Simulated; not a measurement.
# IrBa2ZnO6, PBE: a self-consistent calculation at fixed positions

Program: an electronic-structure code (development build), plane waves with its own PAW datasets. The cell is a known structure type with other elements put in, at an estimated volume. It was generated, and needn't be a real material.

## Input

Lengths are in Å, energies in eV and positions fractional. Keys for the starting density, mixing and convergence are left out.

```yaml
crystal:
  lattice:
    - [0.0, 4.106284, 4.106284]
    - [4.106284, 0.0, 4.106284]
    - [4.106284, 4.106284, 0.0]
  atoms:
    - { symbol: Ir, position: [0.0, 0.0, 0.0], spin: 2.09 }
    - { symbol: Ba, position: [0.25, 0.25, 0.25] }
    - { symbol: Ba, position: [0.75, 0.75, 0.75] }
    - { symbol: Zn, position: [0.5, 0.5, 0.5] }
    - { symbol: O, position: [0.776, 0.224, 0.224] }
    - { symbol: O, position: [0.224, 0.776, 0.224] }
    - { symbol: O, position: [0.224, 0.776, 0.776] }
    - { symbol: O, position: [0.776, 0.224, 0.776] }
    - { symbol: O, position: [0.224, 0.224, 0.776] }
    - { symbol: O, position: [0.776, 0.776, 0.224] }
kpoints:
  mp_grid: { grid: [4, 4, 4], shift: [0.0, 0.0, 0.0] }
magnetization:
  spin_polarized: true
  magnetic_field: 59.55
scf:
  occupations: { method: fermi_dirac, width: 0.0109 }
  lower_state_search: "off"
hamiltonian:
  pseudopotentials: { kind: paw }
  xc: pbe
total_charge: 1
basis:
  ecutwfc: 420
```

## Result

- Free energy: -30570.1495 eV per cell, -3057.0150 eV per atom (its zero depends on the PAW datasets)
- Valence electrons: 84
- Spin: collinear
- Total spin moment of the cell: about 1.9 μB

Electrons near each atom are the smooth valence density's integral over a sphere (radii in Å: Ir 1.40, Ba 1.40, Zn 1.40, O 0.95). The spheres may overlap, only waves up to 11 Å⁻¹ are summed, and the values aren't ionic charges. The spin moments are the program's own, from other spheres that don't overlap.

| Atom | Electrons | Spin moment, μB |
|---|---|---|
| Ir 1 | 17.69 | 0.65 |
| Ba 2 | 7.32 | 0.02 |
| Ba 3 | 7.32 | 0.02 |
| Zn 4 | 10.88 | 0.00 |
| O 5 | 5.70 | 0.11 |
| O 6 | 5.70 | 0.11 |
| O 7 | 5.70 | 0.11 |
| O 8 | 5.70 | 0.11 |
| O 9 | 5.70 | 0.11 |
| O 10 | 5.70 | 0.11 |

Long-wave Fourier components of the smooth valence density, as its integral over the cell times exp(-iG·r), in electrons:

| h k l | d, Å | Re | Im |
|---|---|---|---|
| 0 0 1 | 4.742 | 8.32 | 0.00 |
| 0 1 0 | 4.742 | 8.32 | 0.00 |
| 1 0 0 | 4.742 | 8.32 | 0.00 |
| 1 1 1 | 4.742 | 8.32 | 0.00 |
| 0 1 1 | 4.106 | 21.8 | 0.00 |
| 1 0 1 | 4.106 | 21.8 | 0.00 |
| 1 1 0 | 4.106 | 21.8 | 0.00 |
| 0 1 -1 | 2.904 | 16.0 | 0.00 |
| 1 0 -1 | 2.904 | 16.0 | 0.00 |
| 1 1 2 | 2.904 | 16.0 | 0.00 |
| 1 -1 0 | 2.904 | 16.0 | 0.00 |
| 1 2 1 | 2.904 | 16.0 | 0.00 |
| 2 1 1 | 2.904 | 16.0 | 0.00 |
| 0 1 2 | 2.476 | -0.87 | 0.00 |

This state isn't known to be the ground state.
